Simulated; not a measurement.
# MnRh2Sn, a composed functional: a self-consistent calculation at fixed positions

Program: an electronic-structure code (development build), plane waves with its own PAW datasets. The cell is strained, with displaced atoms. It was generated, and needn't be a real material.

## Input

Lengths are in Å, energies in eV and positions fractional. Keys for the starting density, mixing and convergence are left out.

```yaml
crystal:
  lattice:
    - [-0.095957, 3.054016, 2.943806]
    - [3.224227, -0.193903, 3.041751]
    - [3.106515, 3.034249, -0.07619]
  atoms:
    - { symbol: Mn, position: [0.997487, 0.001242, 0.008969] }
    - { symbol: Rh, position: [0.253845, 0.250704, 0.276372] }
    - { symbol: Rh, position: [0.73973, 0.709324, 0.790448] }
    - { symbol: Sn, position: [0.530095, 0.483558, 0.469363] }
kpoints:
  mp_grid: { grid: [3, 3, 3], shift: [0, 0, 0] }
magnetization:
  spin_polarized: false
scf:
  occupations: { method: fermi_dirac }
hamiltonian:
  pseudopotentials: { kind: paw }
  xc: { preset: r2scan0, exx: 0.068 }
basis:
  ecutwfc: 500
```

## Result

The hybrid ran on the mesh above. Its free energy and density were then corrected to a 5×5×5 mesh, by adding the change that an r2SCAN run showed between the two meshes.

- Free energy: -22770.1101 eV per cell, -5692.5275 eV per atom (its zero depends on the PAW datasets)
- Valence electrons: 63
- k-points at the start of the run: 14
- Spin: not polarised

Electrons near each atom are the smooth valence density's integral over a sphere (radii in Å: Mn 1.40, Rh 1.40, Sn 1.40). The spheres may overlap, only waves up to 11 Å⁻¹ are summed, and the values aren't ionic charges.

| Atom | Electrons |
|---|---|
| Mn 1 | 14.41 |
| Rh 2 | 16.45 |
| Rh 3 | 16.44 |
| Sn 4 | 12.62 |

Long-wave Fourier components of the smooth valence density, as its integral over the cell times exp(-iG·r), in electrons:

| h k l | d, Å | Re | Im |
|---|---|---|---|
| 0 1 0 | 3.765 | -1.15 | -1.50 |
| 1 0 0 | 3.606 | 1.17 | 1.92 |
| 0 0 1 | 3.589 | 3.35 | -2.66 |
| 1 1 1 | 3.468 | 5.32 | -1.72 |
| 0 1 1 | 3.208 | -3.46 | 3.76 |
| 1 0 1 | 3.132 | -2.75 | 3.84 |
| 1 1 0 | 3.027 | -2.46 | -3.75 |
| 1 -1 0 | 2.320 | 30.9 | -3.32 |
| 0 1 -1 | 2.240 | 28.9 | 4.97 |
| 1 2 1 | 2.206 | 28.8 | 1.67 |
| 1 0 -1 | 2.197 | 28.4 | 1.88 |
| 1 1 2 | 2.170 | 27.9 | -3.20 |
| 2 1 1 | 2.118 | 27.8 | -1.35 |
| 0 2 1 | 1.969 | 5.43 | -2.43 |

This state isn't known to be the ground state.
